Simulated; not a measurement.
# DyRu3B2, PBE +U: a self-consistent calculation at fixed positions

Program: an electronic-structure code (development build), plane waves with its own PAW datasets. The cell matches entry 1510662 of the Crystallography Open Database, at 1.041 times its volume per atom.

## Input

Lengths are in Å, energies in eV and positions fractional. Keys for the starting density, mixing and convergence are left out.

```yaml
crystal:
  lattice:
    - [5.55871238, 0.0, 0.0]
    - [-2.77935619, 4.81398681, 0.0]
    - [0.0, 0.0, 3.05146454]
  atoms:
    - { symbol: Dy, position: [0.0, 0.0, 0.0] }
    - { symbol: Ru, position: [0.5, 0.0, 0.5] }
    - { symbol: Ru, position: [0.5, 0.5, 0.5] }
    - { symbol: Ru, position: [0.0, 0.5, 0.5] }
    - { symbol: B, position: [0.3333, 0.6667, 0.0] }
    - { symbol: B, position: [0.6666, 0.3333, 0.0] }
kpoints:
  mp_grid: { grid: [4, 4, 6], shift: [0.0, 0.0, 0.5] }
magnetization:
  spin_polarized: true
scf:
  occupations: { method: fermi_dirac }
hamiltonian:
  pseudopotentials: { kind: paw }
  xc: pbe
  hubbard:
    projectors: all-electron-ortho-atomic
    sites: [{ species: Dy, l: f, u_eff: 6.48 }]
basis:
  ecutwfc: 420
```

## Result

- Free energy: -28555.2980 eV per cell, -4759.2163 eV per atom (its zero depends on the PAW datasets)
- Energy extrapolated to zero smearing: -28555.2209 eV per cell
- Valence electrons: 74
- k-points at the start of the run: 21
- Spin: collinear
- Total spin moment of the cell: about 4.9 μB

Electrons near each atom are the smooth valence density's integral over a sphere (radii in Å: Dy 1.40, Ru 1.40, B 1.15). The spheres may overlap, only waves up to 11 Å⁻¹ are summed, and the values aren't ionic charges. The spin moments are the program's own, from other spheres that don't overlap.

| Atom | Electrons | Spin moment, μB |
|---|---|---|
| Dy 1 | 17.78 | 5.08 |
| Ru 2 | 15.42 | -0.08 |
| Ru 3 | 15.42 | -0.08 |
| Ru 4 | 15.42 | -0.08 |
| B 5 | 3.07 | 0.00 |
| B 6 | 3.07 | 0.00 |

Eigenvalues of the Hubbard occupation matrices (spin up; spin down):

- Dy 1 4f: 1.00 1.00 1.00 1.00 1.00 1.00 1.00; 0.00 0.00 0.01 0.01 0.01 1.00 1.00

Long-wave Fourier components of the smooth valence density, as its integral over the cell times exp(-iG·r), in electrons:

| h k l | d, Å | Re | Im |
|---|---|---|---|
| 0 1 0 | 4.814 | 0.95 | 0.00 |
| 1 0 0 | 4.814 | 0.95 | 0.00 |
| 1 -1 0 | 4.814 | 0.95 | 0.00 |
| 0 0 1 | 3.051 | -13.9 | 0.00 |
| 1 1 0 | 2.779 | 5.04 | 0.00 |
| 1 -2 0 | 2.779 | 5.04 | 0.00 |
| 2 -1 0 | 2.779 | 5.05 | 0.00 |
| 0 1 1 | 2.577 | 18.2 | 0.00 |
| 0 1 -1 | 2.577 | 18.2 | 0.00 |
| 1 0 1 | 2.577 | 18.2 | 0.00 |
| 1 0 -1 | 2.577 | 18.2 | 0.00 |
| 1 -1 1 | 2.577 | 18.2 | 0.00 |
| 1 -1 -1 | 2.577 | 18.2 | 0.00 |
| 0 2 0 | 2.407 | 32.1 | 0.00 |

This state isn't known to be the ground state. An open f shell has many self-consistent states, and a run often ends in a higher one.
